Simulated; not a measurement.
# K4I4, r2SCAN: a self-consistent calculation at fixed positions

Program: an electronic-structure code (development build), plane waves with its own PAW datasets. The cell matches entry 1529982 of the Crystallography Open Database, at 0.977 times its volume per atom.

## Input

Lengths are in Å, energies in eV and positions fractional. Keys for the starting density, mixing and convergence are left out.

```yaml
crystal:
  lattice:
    - [9.227745, 0.0, 0.0]
    - [0.0, 5.2489, 0.0]
    - [0.0, 0.0, 6.370121]
  atoms:
    - { symbol: K, position: [0.803, 0.25, 0.035] }
    - { symbol: K, position: [0.697, 0.25, 0.535] }
    - { symbol: K, position: [0.303, 0.75, 0.465] }
    - { symbol: K, position: [0.197, 0.75, 0.965] }
    - { symbol: I, position: [0.083, 0.25, 0.25] }
    - { symbol: I, position: [0.417, 0.25, 0.75] }
    - { symbol: I, position: [0.583, 0.75, 0.25] }
    - { symbol: I, position: [0.917, 0.75, 0.75] }
kpoints:
  mp_grid: { grid: [2, 4, 3], shift: [0.0, 0.0, 0.0] }
magnetization:
  spin_polarized: false
scf:
  occupations: { method: fermi_dirac, width: 0.0435 }
  lower_state_search: "off"
hamiltonian:
  pseudopotentials: { kind: paw }
  xc: r2scan
total_charge: -1
basis:
  ecutwfc: 500
```

## Result

- Free energy: -36284.5587 eV per cell, -4535.5698 eV per atom (its zero depends on the PAW datasets)
- Energy extrapolated to zero smearing: -36284.5446 eV per cell
- Valence electrons: 105
- k-points at the start of the run: 12
- Spin: not polarised

Electrons near each atom are the smooth valence density's integral over a sphere (radii in Å: K 1.40, I 1.40). The spheres may overlap, only waves up to 11 Å⁻¹ are summed, and the values aren't ionic charges.

| Atom | Electrons |
|---|---|
| K 1 | 7.92 |
| K 2 | 7.92 |
| K 3 | 7.92 |
| K 4 | 7.92 |
| I 5 | 15.22 |
| I 6 | 15.22 |
| I 7 | 15.22 |
| I 8 | 15.22 |

Long-wave Fourier components of the smooth valence density, as its integral over the cell times exp(-iG·r), in electrons:

| h k l | d, Å | Re | Im |
|---|---|---|---|
| 1 0 1 | 5.242 | 9.04 | 0.00 |
| 1 0 -1 | 5.242 | 9.04 | 0.00 |
| 2 0 0 | 4.614 | 6.19 | 0.00 |
| 1 1 0 | 4.562 | -1.63 | 0.00 |
| 1 -1 0 | 4.562 | 1.63 | 0.00 |
| 2 0 1 | 3.737 | -38.2 | 0.00 |
| 2 0 -1 | 3.737 | 38.2 | 0.00 |
| 1 1 1 | 3.709 | -43.0 | 0.00 |
| 1 1 -1 | 3.709 | 43.0 | 0.00 |
| 1 -1 1 | 3.709 | 43.0 | 0.00 |
| 1 -1 -1 | 3.709 | -43.0 | 0.00 |
| 0 0 2 | 3.185 | -23.5 | 0.00 |
| 2 1 1 | 3.044 | 12.3 | 0.00 |
| 2 1 -1 | 3.044 | 12.3 | 0.00 |

This state isn't known to be the ground state.
